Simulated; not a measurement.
# Fe4S8, r2SCAN: a self-consistent calculation at fixed positions

Program: an electronic-structure code (development build), plane waves with its own PAW datasets. The cell matches entry 1544892 of the Crystallography Open Database, at 1.007 times its volume per atom.

## Input

Lengths are in Å, energies in eV and positions fractional. Keys for the starting density, mixing and convergence are left out.

```yaml
crystal:
  lattice:
    - [5.395015, 0.0, 0.0]
    - [0.0, 5.395015, 0.0]
    - [0.0, 0.0, 5.395015]
  atoms:
    - { symbol: Fe, position: [0.0, 0.0, 0.0] }
    - { symbol: Fe, position: [0.5, 0.0, 0.5] }
    - { symbol: Fe, position: [0.5, 0.5, 0.0] }
    - { symbol: Fe, position: [0.0, 0.5, 0.5] }
    - { symbol: S, position: [0.3849, 0.3849, 0.3849] }
    - { symbol: S, position: [0.1151, 0.6151, 0.8849] }
    - { symbol: S, position: [0.8849, 0.1151, 0.6151] }
    - { symbol: S, position: [0.6151, 0.8849, 0.1151] }
    - { symbol: S, position: [0.6151, 0.6151, 0.6151] }
    - { symbol: S, position: [0.8849, 0.3849, 0.1151] }
    - { symbol: S, position: [0.1151, 0.8849, 0.3849] }
    - { symbol: S, position: [0.3849, 0.1151, 0.8849] }
kpoints:
  mp_grid: { grid: [4, 4, 4], shift: [0.5, 0.5, 0.5] }
magnetization:
  spin_polarized: false
scf:
  occupations: { method: fermi_dirac }
  lower_state_search: "off"
hamiltonian:
  pseudopotentials: { kind: paw }
  xc: r2scan
basis:
  ecutwfc: 500
```

## Result

- Free energy: -25196.1775 eV per cell, -2099.6815 eV per atom (its zero depends on the PAW datasets)
- Energy extrapolated to zero smearing: -25196.1766 eV per cell
- Valence electrons: 112
- k-points at the start of the run: 4
- Spin: not polarised

Electrons near each atom are the smooth valence density's integral over a sphere (radii in Å: Fe 1.40, S 1.32). The spheres may overlap, only waves up to 11 Å⁻¹ are summed, and the values aren't ionic charges.

| Atom | Electrons |
|---|---|
| Fe 1 | 16.55 |
| Fe 2 | 16.55 |
| Fe 3 | 16.55 |
| Fe 4 | 16.55 |
| S 5 | 5.66 |
| S 6 | 5.66 |
| S 7 | 5.66 |
| S 8 | 5.66 |
| S 9 | 5.66 |
| S 10 | 5.66 |
| S 11 | 5.66 |
| S 12 | 5.66 |

Long-wave Fourier components of the smooth valence density, as its integral over the cell times exp(-iG·r), in electrons:

| h k l | d, Å | Re | Im |
|---|---|---|---|
| 1 1 1 | 3.115 | 37.9 | 0.00 |
| 1 1 -1 | 3.115 | 37.9 | 0.00 |
| 1 -1 1 | 3.115 | 37.9 | 0.00 |
| 1 -1 -1 | 3.115 | 37.9 | 0.00 |
| 0 0 2 | 2.697 | 45.2 | 0.00 |
| 0 2 0 | 2.697 | 45.2 | 0.00 |
| 2 0 0 | 2.697 | 45.2 | 0.00 |
| 0 2 1 | 2.413 | 8.36 | 0.00 |
| 0 2 -1 | 2.413 | -8.36 | 0.00 |
| 1 0 2 | 2.413 | 8.36 | 0.00 |
| 1 0 -2 | 2.413 | -8.36 | 0.00 |
| 2 1 0 | 2.413 | 8.36 | 0.00 |
| 2 -1 0 | 2.413 | -8.36 | 0.00 |
| 1 1 2 | 2.203 | -4.84 | 0.00 |

This state isn't known to be the ground state.
